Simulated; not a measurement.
# Mn6Ge6Zr, r2SCAN: a self-consistent calculation at fixed positions

Program: an electronic-structure code (development build), plane waves with its own PAW datasets. The cell is strained, with displaced atoms. It was generated, and needn't be a real material.

## Input

Lengths are in Å, energies in eV and positions fractional. Keys for the starting density, mixing and convergence are left out.

```yaml
crystal:
  lattice:
    - [2.736799, 4.558347, -0.027694]
    - [-2.325936, 4.321134, -0.025201]
    - [-0.00393, -0.048131, 7.736414]
  atoms:
    - { symbol: Mn, position: [0.498483, 0.47155, 0.258216] }
    - { symbol: Mn, position: [0.512381, 0.998926, 0.228294] }
    - { symbol: Mn, position: [0.048112, 0.474059, 0.271359] }
    - { symbol: Mn, position: [0.985596, 0.502349, 0.771579] }
    - { symbol: Mn, position: [0.537538, 0.022944, 0.754914] }
    - { symbol: Mn, position: [0.466026, 0.564966, 0.72903] }
    - { symbol: Ge, position: [0.330393, 0.313977, 0.477008] }
    - { symbol: Ge, position: [0.690473, 0.68666, 0.521597] }
    - { symbol: Zr, position: [0.998315, 0.957507, 0.494337] }
    - { symbol: Ge, position: [0.946232, 0.971517, 0.1793] }
    - { symbol: Ge, position: [0.965631, 0.029763, 0.861429] }
    - { symbol: Ge, position: [0.364138, 0.330796, 0.999709] }
    - { symbol: Ge, position: [0.624139, 0.652276, 0.986016] }
kpoints:
  mp_grid: { grid: [4, 4, 3], shift: [0.0, 0.5, 0.5] }
magnetization:
  spin_polarized: false
scf:
  occupations: { method: fermi_dirac }
  lower_state_search: "off"
hamiltonian:
  pseudopotentials: { kind: paw }
  xc: r2scan
basis:
  ecutwfc: 500
```

## Result

- Free energy: -53431.2909 eV per cell, -4110.0993 eV per atom (its zero depends on the PAW datasets)
- Energy extrapolated to zero smearing: -53430.9986 eV per cell
- Valence electrons: 186
- k-points at the start of the run: 24
- Spin: not polarised

Electrons near each atom are the smooth valence density's integral over a sphere (radii in Å: Mn 1.40, Ge 1.40, Zr 1.40). The spheres may overlap, only waves up to 11 Å⁻¹ are summed, and the values aren't ionic charges.

| Atom | Electrons |
|---|---|
| Mn 1 | 15.25 |
| Mn 2 | 15.35 |
| Mn 3 | 15.35 |
| Mn 4 | 15.00 |
| Mn 5 | 15.24 |
| Mn 6 | 15.13 |
| Ge 7 | 13.94 |
| Ge 8 | 13.66 |
| Zr 9 | 10.24 |
| Ge 10 | 13.56 |
| Ge 11 | 13.24 |
| Ge 12 | 13.60 |
| Ge 13 | 13.49 |

Long-wave Fourier components of the smooth valence density, as the integral over the cell of the density times exp(-iG·r), in electrons:

| h k l | d, Å | Re | Im |
|---|---|---|---|
| 0 0 1 | 7.736 | 3.45 | -1.11 |
| 1 0 0 | 4.570 | -20.2 | 5.04 |
| 1 1 0 | 4.425 | -16.1 | 15.2 |
| 0 1 0 | 4.218 | -14.2 | 0.66 |
| 1 0 -1 | 3.946 | 4.28 | 3.91 |
| 1 0 1 | 3.924 | -7.88 | 2.12 |
| 0 0 2 | 3.868 | -28.2 | 7.04 |
| 1 1 -1 | 3.861 | -2.82 | -0.74 |
| 1 1 1 | 3.821 | 20.2 | -1.11 |
| 0 1 -1 | 3.712 | 12.4 | -1.81 |
| 0 1 1 | 3.695 | -2.04 | -4.95 |
| 1 0 -2 | 2.962 | -5.95 | -11.6 |
| 1 0 2 | 2.943 | 2.41 | 9.02 |
| 1 1 -2 | 2.930 | 0.92 | -4.44 |

This state isn't known to be the ground state. Spin polarisation was switched off, and a magnetic state may lie much lower.
